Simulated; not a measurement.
# Ge2Th2O8, r2SCAN: a self-consistent calculation at fixed positions

Program: an electronic-structure code (development build), plane waves with its own PAW datasets. The cell is disordered. It was generated, and needn't be a real material.

## Input

Lengths are in Å, energies in eV and positions fractional. Keys for the starting density, mixing and convergence are left out.

```yaml
crystal:
  lattice:
    - [6.469459, -0.456523, 0.017746]
    - [-0.429493, 5.280522, 0.938363]
    - [-0.327284, 1.041306, 5.553362]
  atoms:
    - { symbol: Ge, position: [0.7434, 0.168503, 0.2834] }
    - { symbol: Ge, position: [0.301637, 0.979987, 0.414542] }
    - { symbol: Th, position: [0.99761, 0.056534, 0.785542] }
    - { symbol: Th, position: [0.447884, 0.518986, 0.887781] }
    - { symbol: O, position: [0.067867, 0.31155, 0.145235] }
    - { symbol: O, position: [0.627472, 0.947325, 0.032338] }
    - { symbol: O, position: [0.878633, 0.503105, 0.914985] }
    - { symbol: O, position: [0.96613, 0.875947, 0.331143] }
    - { symbol: O, position: [0.260968, 0.393591, 0.377255] }
    - { symbol: O, position: [0.57556, 0.068274, 0.644322] }
    - { symbol: O, position: [0.348452, 0.90453, 0.06854] }
    - { symbol: O, position: [0.774865, 0.661115, 0.201093] }
kpoints:
  mp_grid: { grid: [3, 4, 4], shift: [0.5, 0.0, 0.5] }
magnetization:
  spin_polarized: false
scf:
  occupations: { method: fermi_dirac }
  lower_state_search: "off"
hamiltonian:
  pseudopotentials: { kind: paw }
  xc: r2scan
basis:
  ecutwfc: 500
```

## Result

- Free energy: -39628.2553 eV per cell, -3302.3546 eV per atom (its zero depends on the PAW datasets)
- Energy extrapolated to zero smearing: -39628.1360 eV per cell
- Valence electrons: 100
- k-points at the start of the run: 24
- Spin: not polarised

Electrons near each atom are the smooth valence density's integral over a sphere (radii in Å: Ge 1.40, Th 1.40, O 0.95). The spheres may overlap, only waves up to 11 Å⁻¹ are summed, and the values aren't ionic charges.

| Atom | Electrons |
|---|---|
| Ge 1 | 12.79 |
| Ge 2 | 12.79 |
| Th 3 | 8.31 |
| Th 4 | 8.30 |
| O 5 | 5.45 |
| O 6 | 5.46 |
| O 7 | 5.48 |
| O 8 | 5.47 |
| O 9 | 5.45 |
| O 10 | 5.53 |
| O 11 | 5.51 |
| O 12 | 5.38 |

Long-wave Fourier components of the smooth valence density, as its integral over the cell times exp(-iG·r), in electrons:

| h k l | d, Å | Re | Im |
|---|---|---|---|
| 1 0 0 | 6.413 | -1.02 | 2.66 |
| 0 0 1 | 5.287 | 4.75 | -19.7 |
| 0 1 0 | 4.983 | 20.9 | -7.74 |
| 0 1 1 | 4.499 | -16.9 | -1.48 |
| 1 -1 0 | 4.216 | -7.55 | 1.98 |
| 1 0 -1 | 4.113 | -1.58 | 13.9 |
| 1 0 1 | 4.047 | 3.28 | 6.20 |
| 1 -1 -1 | 3.940 | 2.66 | 2.96 |
| 1 1 0 | 3.703 | -2.04 | -4.69 |
| 1 1 1 | 3.471 | -3.56 | -3.81 |
| 2 0 0 | 3.207 | -10.7 | 9.04 |
| 0 1 -1 | 3.121 | -8.55 | 11.3 |
| 1 -1 1 | 2.891 | 0.40 | 12.1 |
| 2 -1 0 | 2.876 | 5.76 | -7.44 |

This state isn't known to be the ground state.
